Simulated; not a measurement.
# NaBrCl2, a composed functional: a self-consistent calculation at fixed positions

Program: an electronic-structure code (development build), plane waves with its own PAW datasets. The system is an isolated atom, molecule or cluster in a periodic box.

## Input

Lengths are in Å, energies in eV and positions fractional. Keys for the starting density, mixing and convergence are left out.

```yaml
crystal:
  lattice:
    - [15.084818, 0.0, 0.0]
    - [0.0, 13.597658, 0.0]
    - [0.0, 0.0, 15.02506]
  atoms:
    - { symbol: Na, position: [0.527231522, 0.547187973, 0.472392747] }
    - { symbol: Br, position: [0.623163603, 0.581949472, 0.621664842] }
    - { symbol: Cl, position: [0.376836397, 0.456103895, 0.529913504] }
    - { symbol: Cl, position: [0.61785772, 0.418050528, 0.378335158] }
kpoints:
  mp_grid: { grid: [1, 1, 1], shift: [0.0, 0.0, 0.0] }
magnetization:
  spin_polarized: false
scf:
  occupations: { method: methfessel_paxton, width: 0.0285 }
  lower_state_search: "off"
hamiltonian:
  pseudopotentials: { kind: paw }
  xc: { exchange: { b88: 0.25, rpw86: 0.75 }, correlation: pbe }
basis:
  ecutwfc: 420
```

## Result

- Free energy: -6489.9594 eV per cell, -1622.4898 eV per atom (its zero depends on the PAW datasets)
- Energy extrapolated to zero smearing: -6489.9557 eV per cell
- Valence electrons: 30
- k-points at the start of the run: 1
- Spin: not polarised

Electrons near each atom are the smooth valence density's integral over a sphere (radii in Å: Na 1.40, Br 1.40, Cl 1.28). The spheres may overlap, only waves up to 11 Å⁻¹ are summed, and the values aren't ionic charges.

| Atom | Electrons |
|---|---|
| Na 1 | 8.24 |
| Br 2 | 5.81 |
| Cl 3 | 5.96 |
| Cl 4 | 5.97 |

Long-wave Fourier components of the smooth valence density, as its integral over the cell times exp(-iG·r), in electrons:

| h k l | d, Å | Re | Im |
|---|---|---|---|
| 1 0 0 | 15.085 | -23.3 | 6.05 |
| 0 0 1 | 15.025 | -25.1 | -0.23 |
| 0 1 0 | 13.598 | -26.6 | 0.43 |
| 1 0 1 | 10.645 | 20.9 | -2.69 |
| 1 0 -1 | 10.645 | 18.7 | -4.06 |
| 1 1 0 | 10.100 | 19.1 | -5.65 |
| 1 -1 0 | 10.100 | 22.5 | -3.87 |
| 0 1 1 | 10.082 | 18.7 | -0.21 |
| 0 1 -1 | 10.082 | 26.3 | -0.74 |
| 1 1 1 | 8.382 | -14.8 | -0.37 |
| 1 1 -1 | 8.382 | -17.8 | 7.30 |
| 1 -1 1 | 8.382 | -23.1 | 4.10 |
| 1 -1 -1 | 8.382 | -15.9 | -0.87 |
| 2 0 0 | 7.542 | 8.49 | -8.84 |

This state isn't known to be the ground state.
